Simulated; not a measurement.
# S6Ba2Ag2Er2, r2SCAN: a self-consistent calculation at fixed positions

Program: an electronic-structure code (development build), plane waves with its own PAW datasets. The cell matches entry 1509220 of the Crystallography Open Database, at 1.014 times its volume per atom.

## Input

Lengths are in Å, energies in eV and positions fractional. Keys for the starting density, mixing and convergence are left out.

```yaml
crystal:
  lattice:
    - [0.0, 4.032861, 0.0]
    - [8.710739, -2.016431, 0.0]
    - [1.956521, 0.0, -8.322082]
  atoms:
    - { symbol: S, position: [0.5, 0.0, 0.5] }
    - { symbol: S, position: [0.6764, 0.3528, 0.6986] }
    - { symbol: S, position: [0.3236, 0.6472, 0.3014] }
    - { symbol: S, position: [0.0, 0.0, 0.0] }
    - { symbol: S, position: [0.3263, 0.6526, 0.8683] }
    - { symbol: S, position: [0.6737, 0.3474, 0.1317] }
    - { symbol: Ba, position: [0.136, 0.272, 0.4315] }
    - { symbol: Ba, position: [0.864, 0.728, 0.5685] }
    - { symbol: Ag, position: [0.5138, 0.0276, 0.7911] }
    - { symbol: Ag, position: [0.4862, 0.9724, 0.2089] }
    - { symbol: Er, position: [0.1638, 0.3276, 0.9195] }
    - { symbol: Er, position: [0.8362, 0.6724, 0.0805] }
kpoints:
  mp_grid: { grid: [5, 2, 2], shift: [0.5, 0.5, 0.5] }
magnetization:
  spin_polarized: false
scf:
  occupations: { method: fermi_dirac, width: 0.0142 }
  lower_state_search: standard
hamiltonian:
  pseudopotentials: { kind: paw }
  xc: r2scan
basis:
  ecutwfc: 500
```

## Result

- Free energy: -56785.7956 eV per cell, -4732.1496 eV per atom (its zero depends on the PAW datasets)
- Energy extrapolated to zero smearing: -56785.7740 eV per cell
- Valence electrons: 138
- k-points at the start of the run: 10
- Spin: not polarised

Electrons near each atom are the smooth valence density's integral over a sphere (radii in Å: S 1.32, Ba 1.40, Ag 1.40, Er 1.40). The spheres may overlap, only waves up to 11 Å⁻¹ are summed, and the values aren't ionic charges.

| Atom | Electrons |
|---|---|
| S 1 | 5.43 |
| S 2 | 5.39 |
| S 3 | 5.39 |
| S 4 | 5.37 |
| S 5 | 5.40 |
| S 6 | 5.40 |
| Ba 7 | 7.37 |
| Ba 8 | 7.37 |
| Ag 9 | 17.96 |
| Ag 10 | 17.96 |
| Er 11 | 19.91 |
| Er 12 | 19.91 |

Long-wave Fourier components of the smooth valence density, as its integral over the cell times exp(-iG·r), in electrons:

| h k l | d, Å | Re | Im |
|---|---|---|---|
| 0 1 0 | 8.479 | 11.8 | 0.00 |
| 0 0 1 | 8.322 | 33.5 | 0.00 |
| 0 1 1 | 6.763 | 10.2 | 0.00 |
| 0 1 -1 | 5.358 | -24.8 | 0.00 |
| 0 2 0 | 4.240 | 1.89 | 0.00 |
| 0 2 1 | 4.185 | -5.64 | 0.00 |
| 0 0 2 | 4.161 | -0.15 | 0.00 |
| 0 1 2 | 4.128 | 2.80 | 0.00 |
| 1 0 0 | 3.924 | -12.6 | 0.00 |
| 1 -1 0 | 3.924 | -12.6 | 0.00 |
| 1 0 1 | 3.624 | 14.3 | 0.00 |
| 1 -1 -1 | 3.624 | 14.3 | 0.00 |
| 1 0 -1 | 3.478 | 0.81 | 0.00 |
| 1 -1 1 | 3.478 | 0.81 | 0.00 |

This state isn't known to be the ground state.
